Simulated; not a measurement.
# K4H4N4, a composed functional: a self-consistent calculation at fixed positions

Program: an electronic-structure code (development build), plane waves with its own PAW datasets. The cell is a known structure type with other elements put in, at an estimated volume. It was generated, and needn't be a real material.

## Input

Lengths are in Å, energies in eV and positions fractional. Keys for the starting density, mixing and convergence are left out.

```yaml
crystal:
  lattice:
    - [5.989022, 0.0, 0.0]
    - [0.0, 3.999445, 0.0]
    - [-2.725771, 0.0, 7.34507]
  atoms:
    - { symbol: K, position: [0.764, 0.257, 0.059] }
    - { symbol: K, position: [0.736, 0.757, 0.441] }
    - { symbol: K, position: [0.236, 0.743, 0.941] }
    - { symbol: K, position: [0.264, 0.243, 0.559] }
    - { symbol: H, position: [0.306, 0.139, 0.237] }
    - { symbol: H, position: [0.194, 0.639, 0.263] }
    - { symbol: H, position: [0.694, 0.861, 0.763] }
    - { symbol: H, position: [0.806, 0.361, 0.737] }
    - { symbol: "N", position: [0.445, 0.264, 0.211] }
    - { symbol: "N", position: [0.055, 0.764, 0.289] }
    - { symbol: "N", position: [0.555, 0.736, 0.789] }
    - { symbol: "N", position: [0.945, 0.236, 0.711] }
kpoints:
  mp_grid: { grid: [3, 5, 3], shift: [0.0, 0.0, 0.5] }
magnetization:
  spin_polarized: false
scf:
  occupations: { method: fermi_dirac }
  lower_state_search: "off"
hamiltonian:
  pseudopotentials: { kind: paw }
  xc: { exchange: { rpbe: 0.17, rpw86: 0.83 }, correlation: pbe }
basis:
  ecutwfc: 420
```

## Result

- Free energy: -7825.5577 eV per cell, -652.1298 eV per atom (its zero depends on the PAW datasets)
- Energy extrapolated to zero smearing: -7825.2605 eV per cell
- Valence electrons: 60
- k-points at the start of the run: 15
- Spin: not polarised

Electrons near each atom are the smooth valence density's integral over a sphere (radii in Å: K 1.40, H 0.66, N 1.02). The spheres may overlap, only waves up to 11 Å⁻¹ are summed, and the values aren't ionic charges.

| Atom | Electrons |
|---|---|
| K 1 | 7.90 |
| K 2 | 7.90 |
| K 3 | 7.90 |
| K 4 | 7.90 |
| H 5 | 0.93 |
| H 6 | 0.93 |
| H 7 | 0.93 |
| H 8 | 0.93 |
| N 9 | 4.75 |
| N 10 | 4.75 |
| N 11 | 4.75 |
| N 12 | 4.75 |

Long-wave Fourier components of the smooth valence density, as its integral over the cell times exp(-iG·r), in electrons:

| h k l | d, Å | Re | Im |
|---|---|---|---|
| 1 0 -1 | 5.473 | -3.39 | 0.00 |
| 1 0 1 | 3.860 | -0.89 | 0.00 |
| 0 0 2 | 3.672 | 0.82 | 0.00 |
| 0 1 1 | 3.513 | -1.13 | 0.00 |
| 0 1 -1 | 3.513 | -1.13 | 0.00 |
| 1 1 0 | 3.257 | 0.65 | 0.00 |
| 1 -1 0 | 3.257 | 0.65 | 0.00 |
| 1 1 -1 | 3.229 | 5.32 | 0.00 |
| 1 -1 -1 | 3.229 | -5.32 | 0.00 |
| 2 0 0 | 2.807 | -10.3 | 0.00 |
| 1 1 1 | 2.777 | 28.0 | 0.00 |
| 1 -1 1 | 2.777 | -28.0 | 0.00 |
| 2 0 -2 | 2.737 | -26.9 | 0.00 |
| 0 1 2 | 2.705 | -18.5 | 0.00 |

This state isn't known to be the ground state.
